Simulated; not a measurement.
# Ge2Zr2Se2, a composed functional: a self-consistent calculation at fixed positions

Program: an electronic-structure code (development build), plane waves with its own PAW datasets. The cell matches entry 1538436 of the Crystallography Open Database, at 0.995 times its volume per atom.

## Input

Lengths are in Å, energies in eV and positions fractional. Keys for the starting density, mixing and convergence are left out.

```yaml
crystal:
  lattice:
    - [3.68332007, 0.0, 0.0]
    - [0.0, 3.68332007, 0.0]
    - [0.0, 0.0, 8.2250833]
  atoms:
    - { symbol: Ge, position: [0.0, 0.0, 0.0] }
    - { symbol: Ge, position: [0.5, 0.5, 0.0] }
    - { symbol: Zr, position: [0.0, 0.5, 0.268] }
    - { symbol: Zr, position: [0.5, 0.0, 0.732] }
    - { symbol: Se, position: [0.0, 0.5, 0.618] }
    - { symbol: Se, position: [0.5, 0.0, 0.382] }
kpoints:
  mp_grid: { grid: [5, 5, 3], shift: [0.5, 0.5, 0.5] }
magnetization:
  spin_polarized: false
scf:
  occupations: { method: fermi_dirac, width: 0.0243 }
  lower_state_search: "off"
hamiltonian:
  pseudopotentials: { kind: paw }
  xc: { exchange: r2scan, correlation: pbe }
basis:
  ecutwfc: 500
```

## Result

- Free energy: -27956.3848 eV per cell, -4659.3975 eV per atom (its zero depends on the PAW datasets)
- Energy extrapolated to zero smearing: -27956.3841 eV per cell
- Valence electrons: 84
- k-points at the start of the run: 12
- Spin: not polarised

Electrons near each atom are the smooth valence density's integral over a sphere (radii in Å: Ge 1.40, Zr 1.40, Se 1.40). The spheres may overlap, only waves up to 11 Å⁻¹ are summed, and the values aren't ionic charges.

| Atom | Electrons |
|---|---|
| Ge 1 | 13.26 |
| Ge 2 | 13.26 |
| Zr 3 | 9.94 |
| Zr 4 | 9.94 |
| Se 5 | 15.30 |
| Se 6 | 15.30 |

Long-wave Fourier components of the smooth valence density, as its integral over the cell times exp(-iG·r), in electrons:

| h k l | d, Å | Re | Im |
|---|---|---|---|
| 0 0 1 | 8.225 | 1.74 | 0.00 |
| 0 0 2 | 4.112 | 9.35 | 0.00 |
| 0 1 1 | 3.362 | 0.00 | -2.59 |
| 0 1 -1 | 3.362 | 0.00 | 2.59 |
| 1 0 1 | 3.362 | 0.00 | 2.59 |
| 1 0 -1 | 3.362 | 0.00 | -2.59 |
| 0 1 2 | 2.744 | 0.00 | 18.2 |
| 0 1 -2 | 2.744 | 0.00 | -18.2 |
| 1 0 2 | 2.744 | 0.00 | -18.2 |
| 1 0 -2 | 2.744 | 0.00 | 18.2 |
| 0 0 3 | 2.742 | 34.0 | 0.00 |
| 1 1 0 | 2.604 | -11.8 | 0.00 |
| 1 -1 0 | 2.604 | -11.8 | 0.00 |
| 1 1 1 | 2.483 | 32.3 | 0.00 |

This state isn't known to be the ground state.
